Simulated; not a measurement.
# Pb3CeO8Ga2P2, PBE: a self-consistent calculation at fixed positions

Program: an electronic-structure code (development build), plane waves with its own PAW datasets. The cell is a stack of two films. It was generated, and needn't be a real material.

## Input

Lengths are in Å, energies in eV and positions fractional. Keys for the starting density, mixing and convergence are left out.

```yaml
crystal:
  lattice:
    - [4.883555, 0.037209, -0.196351]
    - [0.046083, 5.207929, -0.163399]
    - [-0.488136, -0.40533, 12.07552]
  atoms:
    - { symbol: Pb, position: [0.416309, 0.525887, 0.301192] }
    - { symbol: Pb, position: [0.398821, 0.017293, 0.096497] }
    - { symbol: Pb, position: [0.895386, 0.532037, 0.101041] }
    - { symbol: Ce, position: [0.911869, 0.035503, 0.280343] }
    - { symbol: O, position: [0.361616, 0.783725, 0.654989] }
    - { symbol: O, position: [0.873436, 0.430767, 0.925811] }
    - { symbol: O, position: [0.273339, 0.879611, 0.849231] }
    - { symbol: O, position: [0.923953, 0.401489, 0.562866] }
    - { symbol: O, position: [0.711772, 0.887895, 0.762322] }
    - { symbol: O, position: [0.495499, 0.354354, 0.490143] }
    - { symbol: O, position: [0.402411, 0.192662, 0.74582] }
    - { symbol: O, position: [0.845304, 0.968319, 0.452164] }
    - { symbol: Ga, position: [0.334403, 0.431431, 0.613035] }
    - { symbol: Ga, position: [0.956716, 0.803911, 0.900812] }
    - { symbol: P, position: [0.433987, 0.911888, 0.75061] }
    - { symbol: P, position: [0.837674, 0.27632, 0.453686] }
kpoints:
  mp_grid: { grid: [4, 4, 2], shift: [0.5, 0.5, 0.5] }
magnetization:
  spin_polarized: false
scf:
  occupations: { method: fermi_dirac }
  lower_state_search: "off"
hamiltonian:
  pseudopotentials: { kind: paw }
  xc: pbe
basis:
  ecutwfc: 420
```

## Result

- Free energy: -55907.4652 eV per cell, -3494.2166 eV per atom (its zero depends on the PAW datasets)
- Energy extrapolated to zero smearing: -55907.3426 eV per cell
- Valence electrons: 138
- k-points at the start of the run: 16
- Spin: not polarised

Electrons near each atom are the smooth valence density's integral over a sphere (radii in Å: Pb 1.40, Ce 1.40, O 0.95, Ga 1.40, P 1.39). The spheres may overlap, only waves up to 11 Å⁻¹ are summed, and the values aren't ionic charges.

| Atom | Electrons |
|---|---|
| Pb 1 | 11.99 |
| Pb 2 | 11.98 |
| Pb 3 | 12.07 |
| Ce 4 | 9.56 |
| O 5 | 6.20 |
| O 6 | 5.50 |
| O 7 | 6.02 |
| O 8 | 5.93 |
| O 9 | 6.11 |
| O 10 | 5.79 |
| O 11 | 5.95 |
| O 12 | 5.79 |
| Ga 13 | 12.67 |
| Ga 14 | 12.40 |
| P 15 | 12.79 |
| P 16 | 7.79 |

Long-wave Fourier components of the smooth valence density, as its integral over the cell times exp(-iG·r), in electrons:

| h k l | d, Å | Re | Im |
|---|---|---|---|
| 0 0 1 | 12.028 | 0.36 | 4.11 |
| 0 0 2 | 6.014 | -3.13 | -4.86 |
| 0 1 0 | 5.199 | -2.72 | 3.80 |
| 0 1 -1 | 4.888 | 21.5 | 13.0 |
| 1 0 0 | 4.871 | -2.49 | -2.47 |
| 0 1 1 | 4.665 | 4.28 | 24.6 |
| 1 0 -1 | 4.646 | 5.45 | 9.39 |
| 1 0 1 | 4.395 | 24.5 | -0.23 |
| 0 1 -2 | 4.064 | -1.88 | -22.0 |
| 0 0 3 | 4.009 | -3.33 | 4.09 |
| 1 0 -2 | 3.942 | 30.1 | -4.39 |
| 0 1 2 | 3.814 | -23.2 | 4.92 |
| 1 0 2 | 3.646 | 2.11 | 25.1 |
| 1 1 0 | 3.577 | -1.00 | 10.1 |

This state isn't known to be the ground state.
